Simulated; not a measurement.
# CdSbS4Li2, r2SCAN: a self-consistent calculation at fixed positions

Program: an electronic-structure code (development build), plane waves with its own PAW datasets. The cell is a known structure type with other elements put in, at an estimated volume, with no exact symmetry. It was generated, and needn't be a real material.

## Input

Lengths are in Å, energies in eV and positions fractional. Keys for the starting density, mixing and convergence are left out.

```yaml
crystal:
  lattice:
    - [-3.29921892, 3.20460192, 4.0687749]
    - [3.0895483, -3.18843379, 3.87896071]
    - [3.3682428, 3.25745767, -4.05518503]
  atoms:
    - { symbol: Cd, position: [0.00076, 0.991746, 0.996907] }
    - { symbol: Sb, position: [0.498104, 0.496672, 0.998787] }
    - { symbol: S, position: [0.461063, 0.463451, 0.600162] }
    - { symbol: S, position: [0.53071, 0.1372, 0.007136] }
    - { symbol: S, position: [0.856737, 0.86537, 0.399634] }
    - { symbol: S, position: [0.137331, 0.537626, 0.004491] }
    - { symbol: Li, position: [0.75295, 0.252881, 0.503445] }
    - { symbol: Li, position: [0.247235, 0.745803, 0.496107] }
kpoints:
  mp_grid: { grid: [4, 4, 4], shift: [0.0, 0.5, 0.0] }
magnetization:
  spin_polarized: false
scf:
  occupations: { method: cold, width: 0.0128 }
  lower_state_search: "off"
hamiltonian:
  pseudopotentials: { kind: paw }
  xc: r2scan
basis:
  ecutwfc: 500
```

## Result

- Free energy: -18805.3133 eV per cell, -2350.6642 eV per atom (its zero depends on the PAW datasets)
- Energy extrapolated to zero smearing: -18805.3133 eV per cell
- Valence electrons: 65
- k-points at the start of the run: 32
- Spin: not polarised

Electrons near each atom are the smooth valence density's integral over a sphere (radii in Å: Cd 1.40, Sb 1.40, S 1.32, Li 1.40). The spheres may overlap, only waves up to 11 Å⁻¹ are summed, and the values aren't ionic charges.

| Atom | Electrons |
|---|---|
| Cd 1 | 18.53 |
| Sb 2 | 13.65 |
| S 3 | 5.42 |
| S 4 | 5.53 |
| S 5 | 5.49 |
| S 6 | 5.44 |
| Li 7 | 2.88 |
| Li 8 | 2.84 |

Long-wave Fourier components of the smooth valence density, as its integral over the cell times exp(-iG·r), in electrons:

| h k l | d, Å | Re | Im |
|---|---|---|---|
| 1 0 -1 | 5.143 | 2.28 | -0.90 |
| 1 0 0 | 5.024 | 2.20 | -0.33 |
| 0 1 -1 | 4.999 | 2.40 | 0.48 |
| 0 1 0 | 4.879 | 2.27 | 0.60 |
| 0 0 1 | 4.615 | 25.1 | 0.07 |
| 1 -1 0 | 4.516 | 25.0 | -0.86 |
| 1 1 -1 | 3.970 | 14.8 | 0.43 |
| 1 -1 1 | 3.230 | 17.7 | -0.70 |
| 1 -1 -1 | 3.225 | 17.6 | -1.68 |
| 1 1 -2 | 3.062 | 25.3 | 9.05 |
| 2 0 -1 | 3.044 | 26.2 | -8.94 |
| 1 1 0 | 2.959 | 25.1 | 9.33 |
| 0 2 -1 | 2.923 | 25.0 | -6.74 |
| 1 0 -2 | 2.775 | 5.72 | -5.22 |

This state isn't known to be the ground state.
